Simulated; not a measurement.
# Yb2Ni2Al4, PBE: a self-consistent calculation at fixed positions

Program: an electronic-structure code (development build), plane waves with its own PAW datasets. The cell matches entry 8104529 of the Crystallography Open Database, at 1.049 times its volume per atom.

## Input

Lengths are in Å, energies in eV and positions fractional. Keys for the starting density, mixing and convergence are left out.

```yaml
crystal:
  lattice:
    - [4.10502, 0.0, 0.0]
    - [2.05251, -5.023829, 0.0]
    - [0.0, 0.0, -6.933483]
  atoms:
    - { symbol: Yb, position: [0.4359, 0.1282, 0.75] }
    - { symbol: Yb, position: [0.5641, 0.8718, 0.25] }
    - { symbol: Ni, position: [0.7144, 0.5712, 0.75] }
    - { symbol: Ni, position: [0.2856, 0.4288, 0.25] }
    - { symbol: Al, position: [0.151, 0.698, 0.946] }
    - { symbol: Al, position: [0.849, 0.302, 0.446] }
    - { symbol: Al, position: [0.849, 0.302, 0.054] }
    - { symbol: Al, position: [0.151, 0.698, 0.554] }
kpoints:
  mp_grid: { grid: [5, 4, 3], shift: [0.0, 0.0, 0.0] }
magnetization:
  spin_polarized: false
scf:
  occupations: { method: fermi_dirac }
  lower_state_search: "off"
hamiltonian:
  pseudopotentials: { kind: paw }
  xc: pbe
basis:
  ecutwfc: 420
```

## Result

- Free energy: -41423.9448 eV per cell, -5177.9931 eV per atom (its zero depends on the PAW datasets)
- Energy extrapolated to zero smearing: -41423.7837 eV per cell
- Valence electrons: 96
- k-points at the start of the run: 22
- Spin: not polarised

Electrons near each atom are the smooth valence density's integral over a sphere (radii in Å: Yb 1.40, Ni 1.38, Al 1.40). The spheres may overlap, only waves up to 11 Å⁻¹ are summed, and the values aren't ionic charges.

| Atom | Electrons |
|---|---|
| Yb 1 | 22.10 |
| Yb 2 | 22.10 |
| Ni 3 | 17.82 |
| Ni 4 | 17.82 |
| Al 5 | 2.20 |
| Al 6 | 2.20 |
| Al 7 | 2.20 |
| Al 8 | 2.20 |

Long-wave Fourier components of the smooth valence density, as its integral over the cell times exp(-iG·r), in electrons:

| h k l | d, Å | Re | Im |
|---|---|---|---|
| 0 1 0 | 5.024 | -3.08 | 0.00 |
| 0 1 1 | 4.068 | 12.6 | 0.00 |
| 0 1 -1 | 4.068 | -12.6 | 0.00 |
| 1 0 0 | 3.800 | -38.2 | 0.00 |
| 1 1 0 | 3.800 | -38.2 | 0.00 |
| 0 0 2 | 3.467 | -62.0 | 0.00 |
| 1 0 1 | 3.332 | -13.5 | 0.00 |
| 1 0 -1 | 3.332 | 13.5 | 0.00 |
| 1 1 1 | 3.332 | 13.5 | 0.00 |
| 1 1 -1 | 3.332 | -13.5 | 0.00 |
| 0 1 2 | 2.853 | 1.52 | 0.00 |
| 0 1 -2 | 2.853 | 1.52 | 0.00 |
| 1 2 0 | 2.595 | 4.27 | 0.00 |
| 1 -1 0 | 2.595 | 4.27 | 0.00 |

This state isn't known to be the ground state.
